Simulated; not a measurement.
# RuNaO2, r2SCAN with spin-orbit coupling: a self-consistent calculation at fixed positions

Program: an electronic-structure code (development build), plane waves with its own PAW datasets. The cell is strained, with displaced atoms. It was generated, and needn't be a real material.

## Input

Lengths are in Å, energies in eV and positions fractional. Keys for the starting density, mixing and convergence are left out.

```yaml
crystal:
  lattice:
    - [1.526042, 2.650266, -0.056432]
    - [-1.504193, 2.637652, 0.024923]
    - [-0.155461, -1.79577, 5.611966]
  atoms:
    - { symbol: Ru, position: [0.525285, 0.486053, 0.503121], spin: 2, spin_axis: [-0.02637, -0.30466, 0.9521] }
    - { symbol: Na, position: [0.998056, 0.028741, 0.986303] }
    - { symbol: O, position: [0.231435, 0.253652, 0.701311] }
    - { symbol: O, position: [0.741331, 0.779714, 0.265291] }
kpoints:
  mp_grid: { grid: [7, 7, 3], shift: [0.5, 0.0, 0.0] }
magnetization:
  noncollinear: true
  spin_orbit: true
scf:
  occupations: { method: fermi_dirac, width: 0.0567 }
hamiltonian:
  pseudopotentials: { kind: paw_fr }
  xc: r2scan
basis:
  ecutwfc: 500
```

## Result

- Free energy: -8509.5205 eV per cell, -2127.3801 eV per atom (its zero depends on the PAW datasets)
- Energy extrapolated to zero smearing: -8509.5118 eV per cell
- Valence electrons: 37
- k-points at the start of the run: 147
- Spin: spinor wavefunctions
- Total spin moment of the cell: about (0.0, -0.3, 0.9) μB

Electrons near each atom are the smooth valence density's integral over a sphere (radii in Å: Ru 1.40, Na 1.40, O 0.95). The spheres may overlap, only waves up to 11 Å⁻¹ are summed, and the values aren't ionic charges. The spin moments are the program's own, under a smooth weight round each atom that overlaps its neighbours', so an atom can show some of a neighbour's spin and they needn't add up to the total.

| Atom | Electrons | Spin moment (x, y, z), μB |
|---|---|---|
| Ru 1 | 15.20 | -0.02, -0.23, 0.73 |
| Na 2 | 8.51 | 0.00, 0.00, 0.00 |
| O 3 | 5.73 | 0.00, -0.04, 0.14 |
| O 4 | 5.65 | 0.00, -0.04, 0.11 |

Long-wave Fourier components of the smooth valence density, as the integral over the cell of the density times exp(-iG·r), in electrons:

| h k l | d, Å | Re | Im |
|---|---|---|---|
| 0 0 1 | 5.595 | -7.73 | 0.68 |
| 0 0 2 | 2.798 | 7.56 | -0.91 |
| 1 1 -1 | 2.616 | -1.57 | -1.25 |
| 0 1 0 | 2.603 | -1.46 | -1.92 |
| 1 0 0 | 2.583 | -1.68 | 1.40 |
| 1 0 -1 | 2.553 | 6.45 | -1.44 |
| 1 1 0 | 2.513 | 6.30 | -1.46 |
| 0 1 -1 | 2.471 | 6.20 | 0.84 |
| 0 1 1 | 2.263 | 19.6 | -0.08 |
| 1 1 -2 | 2.249 | 18.9 | -3.65 |
| 1 0 1 | 2.182 | 18.6 | 0.60 |
| 1 0 -2 | 2.128 | 1.38 | -0.39 |
| 1 1 1 | 2.066 | 1.17 | 0.27 |
| 0 1 -2 | 2.025 | 0.94 | -3.20 |

This state isn't known to be the ground state.
